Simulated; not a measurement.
# Sn12Pd4, a composed functional: a self-consistent calculation at fixed positions

Program: an electronic-structure code (development build), plane waves with its own PAW datasets. The cell is a known structure type with other elements put in, at an estimated volume. It was generated, and needn't be a real material.

## Input

Lengths are in Å, energies in eV and positions fractional. Keys for the starting density, mixing and convergence are left out.

```yaml
crystal:
  lattice:
    - [7.059179, 0.0, 0.0]
    - [0.0, 7.059179, 0.0]
    - [0.0, 0.0, 7.333112]
  atoms:
    - { symbol: Sn, position: [0.1542, 0.3458, 0.0] }
    - { symbol: Sn, position: [0.3458, 0.8458, 0.0] }
    - { symbol: Sn, position: [0.8458, 0.6542, 0.0] }
    - { symbol: Sn, position: [0.6542, 0.1542, 0.0] }
    - { symbol: Sn, position: [0.3458, 0.8458, 0.5] }
    - { symbol: Sn, position: [0.1542, 0.3458, 0.5] }
    - { symbol: Sn, position: [0.6542, 0.1542, 0.5] }
    - { symbol: Sn, position: [0.8458, 0.6542, 0.5] }
    - { symbol: Sn, position: [0.0, 0.0, 0.25] }
    - { symbol: Sn, position: [0.0, 0.0, 0.75] }
    - { symbol: Sn, position: [0.5, 0.5, 0.75] }
    - { symbol: Sn, position: [0.5, 0.5, 0.25] }
    - { symbol: Pd, position: [0.35, 0.15, 0.25] }
    - { symbol: Pd, position: [0.15, 0.65, 0.75] }
    - { symbol: Pd, position: [0.65, 0.85, 0.25] }
    - { symbol: Pd, position: [0.85, 0.35, 0.75] }
kpoints:
  mp_grid: { grid: [3, 3, 3], shift: [0.5, 0.5, 0.0] }
magnetization:
  spin_polarized: false
scf:
  occupations: { method: fermi_dirac, width: 0.1193 }
  lower_state_search: "off"
hamiltonian:
  pseudopotentials: { kind: paw }
  xc: { exchange: r2scan, correlation: pbe }
basis:
  ecutwfc: 500
```

## Result

- Free energy: -100399.0324 eV per cell, -6274.9395 eV per atom (its zero depends on the PAW datasets)
- Energy extrapolated to zero smearing: -100398.8179 eV per cell
- Valence electrons: 240
- k-points at the start of the run: 6
- Spin: not polarised

Electrons near each atom are the smooth valence density's integral over a sphere (radii in Å: Sn 1.40, Pd 1.40). The spheres may overlap, only waves up to 11 Å⁻¹ are summed, and the values aren't ionic charges.

| Atom | Electrons |
|---|---|
| Sn 1 | 12.22 |
| Sn 2 | 12.22 |
| Sn 3 | 12.22 |
| Sn 4 | 12.22 |
| Sn 5 | 12.22 |
| Sn 6 | 12.22 |
| Sn 7 | 12.22 |
| Sn 8 | 12.22 |
| Sn 9 | 12.25 |
| Sn 10 | 12.25 |
| Sn 11 | 12.25 |
| Sn 12 | 12.25 |
| Pd 13 | 17.57 |
| Pd 14 | 17.57 |
| Pd 15 | 17.57 |
| Pd 16 | 17.57 |

Long-wave Fourier components of the smooth valence density, as its integral over the cell times exp(-iG·r), in electrons:

| h k l | d, Å | Re | Im |
|---|---|---|---|
| 0 1 1 | 5.086 | 0.00 | -36.0 |
| 0 1 -1 | 5.086 | 0.00 | 36.0 |
| 1 0 1 | 5.086 | 0.00 | 36.0 |
| 1 0 -1 | 5.086 | 0.00 | -36.0 |
| 1 1 0 | 4.992 | -5.03 | 0.00 |
| 1 -1 0 | 4.992 | -5.03 | 0.00 |
| 1 1 1 | 4.126 | 0.00 | 37.1 |
| 1 1 -1 | 4.126 | 0.00 | -37.1 |
| 1 -1 1 | 4.126 | 0.00 | -37.1 |
| 1 -1 -1 | 4.126 | 0.00 | 37.1 |
| 0 0 2 | 3.667 | -15.6 | 0.00 |
| 0 2 0 | 3.530 | -5.76 | 0.00 |
| 2 0 0 | 3.530 | -5.76 | 0.00 |
| 1 2 0 | 3.157 | 14.6 | 0.00 |

This state isn't known to be the ground state.
